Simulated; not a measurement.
# TbCo2, r2SCAN: a self-consistent calculation at fixed positions

Program: an electronic-structure code (development build), plane waves with its own PAW datasets. The cell is a known structure type with other elements put in, at an estimated volume. It was generated, and needn't be a real material.

## Input

Lengths are in Å, energies in eV and positions fractional. Keys for the starting density, mixing and convergence are left out.

```yaml
crystal:
  lattice:
    - [0.0, 2.857803, 2.857803]
    - [2.857803, 0.0, 2.857803]
    - [2.857803, 2.857803, 0.0]
  atoms:
    - { symbol: Tb, position: [0.0, 0.0, 0.0] }
    - { symbol: Co, position: [0.25, 0.25, 0.25] }
    - { symbol: Co, position: [0.75, 0.75, 0.75] }
kpoints:
  mp_grid: { grid: [6, 6, 6], shift: [0.0, 0.0, 0.0] }
magnetization:
  spin_polarized: false
scf:
  occupations: { method: methfessel_paxton, width: 0.0536 }
  lower_state_search: "off"
hamiltonian:
  pseudopotentials: { kind: paw }
  xc: r2scan
basis:
  ecutwfc: 500
```

## Result

- Free energy: -20210.4295 eV per cell, -6736.8098 eV per atom (its zero depends on the PAW datasets)
- Energy extrapolated to zero smearing: -20210.4291 eV per cell
- Valence electrons: 53
- k-points at the start of the run: 16
- Spin: not polarised

Electrons near each atom are the smooth valence density's integral over a sphere (radii in Å: Tb 1.40, Co 1.39). The spheres may overlap, only waves up to 11 Å⁻¹ are summed, and the values aren't ionic charges.

| Atom | Electrons |
|---|---|
| Tb 1 | 17.55 |
| Co 2 | 16.84 |
| Co 3 | 16.84 |

Long-wave Fourier components of the smooth valence density, as its integral over the cell times exp(-iG·r), in electrons:

| h k l | d, Å | Re | Im |
|---|---|---|---|
| 0 0 1 | 3.300 | 12.4 | 0.00 |
| 0 1 0 | 3.300 | 12.4 | 0.00 |
| 1 0 0 | 3.300 | 12.4 | 0.00 |
| 1 1 1 | 3.300 | 12.4 | 0.00 |
| 0 1 1 | 2.858 | -13.4 | 0.00 |
| 1 0 1 | 2.858 | -13.4 | 0.00 |
| 1 1 0 | 2.858 | -13.4 | 0.00 |
| 0 1 -1 | 2.021 | 27.1 | 0.00 |
| 1 0 -1 | 2.021 | 27.1 | 0.00 |
| 1 1 2 | 2.021 | 27.1 | 0.00 |
| 1 2 1 | 2.021 | 27.1 | 0.00 |
| 1 -1 0 | 2.021 | 27.1 | 0.00 |
| 2 1 1 | 2.021 | 27.1 | 0.00 |
| 0 1 2 | 1.723 | 5.97 | 0.00 |

A later search on this cell and these settings reached a state 106 meV per atom lower, so the state above isn't the ground state.
